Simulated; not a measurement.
# Br2Mo4, PBE: a self-consistent calculation at fixed positions

Program: an electronic-structure code (development build), plane waves with its own PAW datasets. The cell is a known structure type with other elements put in, then strained and with its atoms displaced. It was generated, and needn't be a real material.

## Input

Lengths are in Å, energies in eV and positions fractional. Keys for the starting density, mixing and convergence are left out.

```yaml
crystal:
  lattice:
    - [-0.121588, 3.956321, 4.061863]
    - [3.945609, 0.049104, 3.891171]
    - [4.074352, 3.914372, -0.079639]
  atoms:
    - { symbol: Br, position: [0.015461, 0.995721, 0.00109] }
    - { symbol: Br, position: [0.2414, 0.253786, 0.254737] }
    - { symbol: Mo, position: [0.625612, 0.621214, 0.634782], spin: 2, spin_axis: [-0.65978, -0.30624, 0.68623] }
    - { symbol: Mo, position: [0.115908, 0.63992, 0.618345], spin: 2, spin_axis: [-0.10343, -0.24755, -0.96334] }
    - { symbol: Mo, position: [0.626543, 0.636042, 0.122584], spin: 2, spin_axis: [-0.62737, 0.74961, -0.21094] }
    - { symbol: Mo, position: [0.627277, 0.126578, 0.61405], spin: 2, spin_axis: [0.37128, -0.46004, 0.80654] }
kpoints:
  mp_grid: { grid: [4, 4, 4], shift: [0.0, 0.5, 0.0] }
magnetization:
  noncollinear: true
  spin_orbit: false
scf:
  occupations: { method: fermi_dirac }
hamiltonian:
  pseudopotentials: { kind: paw }
  xc: pbe
basis:
  ecutwfc: 420
```

## Result

- Free energy: -25382.4184 eV per cell, -4230.4031 eV per atom (its zero depends on the PAW datasets)
- Energy extrapolated to zero smearing: -25382.2660 eV per cell
- Valence electrons: 70
- k-points at the start of the run: 64
- Spin: spinor wavefunctions, with every site's spin moment under 0.01 μB

Electrons near each atom are the smooth valence density's integral over a sphere (radii in Å: Br 1.40, Mo 1.40). The spheres may overlap, only waves up to 11 Å⁻¹ are summed, and the values aren't ionic charges.

| Atom | Electrons |
|---|---|
| Br 1 | 5.93 |
| Br 2 | 5.93 |
| Mo 3 | 12.50 |
| Mo 4 | 12.43 |
| Mo 5 | 12.45 |
| Mo 6 | 12.54 |

Long-wave Fourier components of the smooth valence density, as its integral over the cell times exp(-iG·r), in electrons:

| h k l | d, Å | Re | Im |
|---|---|---|---|
| 1 0 0 | 4.741 | -9.57 | 10.7 |
| 0 0 1 | 4.674 | -10.7 | 10.1 |
| 1 1 1 | 4.559 | -10.1 | -10.8 |
| 0 1 0 | 4.483 | -9.30 | 11.2 |
| 0 1 1 | 4.065 | -0.95 | 0.30 |
| 1 1 0 | 4.010 | 0.00 | -0.39 |
| 1 0 1 | 3.910 | -1.16 | -0.56 |
| 1 0 -1 | 2.947 | 5.56 | -0.17 |
| 2 1 1 | 2.832 | 5.26 | -0.74 |
| 1 1 2 | 2.822 | 5.23 | 1.95 |
| 1 -1 0 | 2.814 | 5.27 | -0.93 |
| 1 2 1 | 2.770 | 4.95 | -1.84 |
| 0 1 -1 | 2.768 | 5.03 | 0.84 |
| 1 -1 -1 | 2.485 | 9.93 | 10.3 |

This state isn't known to be the ground state.
